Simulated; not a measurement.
# Mg2Se6Ga2, Hartree-Fock: a self-consistent calculation at fixed positions

Program: an electronic-structure code (development build), plane waves with its own PAW datasets. The cell is a known structure type with other elements put in, at an estimated volume. It was generated, and needn't be a real material.

## Input

Lengths are in Å, energies in eV and positions fractional. Keys for the starting density, mixing and convergence are left out.

```yaml
crystal:
  lattice:
    - [6.464129, 0.0, 0.0]
    - [-3.232064, 5.598103, 0.0]
    - [0.0, -3.732065, 6.794532]
  atoms:
    - { symbol: Mg, position: [0.16788, 0.33576, 0.50364] }
    - { symbol: Mg, position: [0.83212, 0.66424, 0.49636] }
    - { symbol: Se, position: [0.41104, 0.15724, 0.24522] }
    - { symbol: Se, position: [0.08798, 0.49902, 0.24522] }
    - { symbol: Se, position: [0.7462, 0.83418, 0.24522] }
    - { symbol: Se, position: [0.58896, 0.84276, 0.75478] }
    - { symbol: Se, position: [0.91202, 0.50098, 0.75478] }
    - { symbol: Se, position: [0.2538, 0.16582, 0.75478] }
    - { symbol: Ga, position: [0.44516, 0.89032, 0.33548] }
    - { symbol: Ga, position: [0.55484, 0.10968, 0.66452] }
kpoints:
  mp_grid: { grid: [2, 2, 2], shift: [0, 0, 0] }
magnetization:
  spin_polarized: false
scf:
  occupations: { method: fermi_dirac, width: 0.0359 }
hamiltonian:
  pseudopotentials: { kind: paw }
  xc: hf
basis:
  ecutwfc: 420
```

## Result

The hybrid ran on the mesh above. Its free energy and density were then corrected to a 4×4×3 mesh, by adding the change that a PBE run showed between the two meshes.

- Free energy: -43896.0531 eV per cell, -4389.6053 eV per atom (its zero depends on the PAW datasets)
- Valence electrons: 142
- k-points at the start of the run: 4
- Spin: not polarised

Electrons near each atom are the smooth valence density's integral over a sphere (radii in Å: Mg 1.40, Se 1.40, Ga 1.40). The spheres may overlap, only waves up to 11 Å⁻¹ are summed, and the values aren't ionic charges.

| Atom | Electrons |
|---|---|
| Mg 1 | 8.77 |
| Mg 2 | 8.77 |
| Se 3 | 15.10 |
| Se 4 | 15.10 |
| Se 5 | 15.10 |
| Se 6 | 15.10 |
| Se 7 | 15.10 |
| Se 8 | 15.10 |
| Ga 9 | 12.65 |
| Ga 10 | 12.65 |

Long-wave Fourier components of the smooth valence density, as its integral over the cell times exp(-iG·r), in electrons:

| h k l | d, Å | Re | Im |
|---|---|---|---|
| 0 0 1 | 6.795 | -27.3 | 0.00 |
| 0 1 -1 | 5.398 | -13.2 | 0.00 |
| 1 0 0 | 5.398 | -13.2 | 0.00 |
| 1 -1 0 | 5.398 | -13.2 | 0.00 |
| 0 1 0 | 4.907 | 9.79 | 0.00 |
| 1 0 -1 | 4.907 | 9.80 | 0.00 |
| 1 -1 1 | 4.907 | 9.80 | 0.00 |
| 0 1 -2 | 3.768 | -4.85 | 0.00 |
| 1 0 1 | 3.768 | -4.85 | 0.00 |
| 1 -1 -1 | 3.768 | -4.85 | 0.00 |
| 0 0 2 | 3.397 | -64.4 | 0.00 |
| 0 1 1 | 3.296 | 11.2 | 0.00 |
| 1 -1 2 | 3.296 | 11.2 | 0.00 |
| 1 0 -2 | 3.296 | 11.2 | 0.00 |

This state isn't known to be the ground state.
